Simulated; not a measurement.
# HgSe4Cd, r2SCAN: a self-consistent calculation at fixed positions

Program: an electronic-structure code (development build), plane waves with its own PAW datasets. The cell is a known structure type with other elements put in, at an estimated volume. It was generated, and needn't be a real material.

## Input

Lengths are in Å, energies in eV and positions fractional. Keys for the starting density, mixing and convergence are left out.

```yaml
crystal:
  lattice:
    - [0.0, 0.0, 4.477848]
    - [5.935992, -5.935992, 2.238924]
    - [5.935992, 5.935992, -2.238924]
  atoms:
    - { symbol: Hg, position: [0.0, 0.0, 0.0] }
    - { symbol: Se, position: [0.424, 0.014, 0.282] }
    - { symbol: Se, position: [0.562, 0.282, 0.986] }
    - { symbol: Se, position: [0.156, 0.986, 0.718] }
    - { symbol: Se, position: [0.858, 0.718, 0.014] }
    - { symbol: Cd, position: [0.75, 0.5, 0.5] }
kpoints:
  mp_grid: { grid: [4, 2, 2], shift: [0.5, 0.5, 0.5] }
magnetization:
  spin_polarized: false
scf:
  occupations: { method: fermi_dirac }
  lower_state_search: "off"
hamiltonian:
  pseudopotentials: { kind: paw }
  xc: r2scan
basis:
  ecutwfc: 500
```

## Result

- Free energy: -44000.8757 eV per cell, -7333.4793 eV per atom (its zero depends on the PAW datasets)
- Energy extrapolated to zero smearing: -44000.5930 eV per cell
- Valence electrons: 104
- k-points at the start of the run: 8
- Spin: not polarised

Electrons near each atom are the smooth valence density's integral over a sphere (radii in Å: Hg 1.40, Se 1.40, Cd 1.40). The spheres may overlap, only waves up to 11 Å⁻¹ are summed, and the values aren't ionic charges.

| Atom | Electrons |
|---|---|
| Hg 1 | 18.50 |
| Se 2 | 14.58 |
| Se 3 | 14.58 |
| Se 4 | 14.58 |
| Se 5 | 14.58 |
| Cd 6 | 18.50 |

Long-wave Fourier components of the smooth valence density, as its integral over the cell times exp(-iG·r), in electrons:

| h k l | d, Å | Re | Im |
|---|---|---|---|
| 0 0 1 | 8.395 | 24.0 | 0.00 |
| 0 1 0 | 8.395 | 24.0 | 0.00 |
| 0 1 1 | 5.936 | 23.7 | 0.00 |
| 0 1 -1 | 5.936 | 23.7 | 0.00 |
| 0 0 2 | 4.197 | 32.9 | 0.00 |
| 0 2 0 | 4.197 | 32.9 | 0.00 |
| 1 0 0 | 4.190 | 7.31 | 14.3 |
| 1 0 -1 | 4.190 | 7.31 | -14.3 |
| 1 1 0 | 4.190 | 7.31 | -14.3 |
| 1 1 -1 | 4.190 | 7.31 | 14.3 |
| 0 1 2 | 3.754 | -22.9 | 0.00 |
| 0 1 -2 | 3.754 | -33.0 | 0.00 |
| 0 2 1 | 3.754 | -33.0 | 0.00 |
| 0 2 -1 | 3.754 | -22.9 | 0.00 |

This state isn't known to be the ground state.
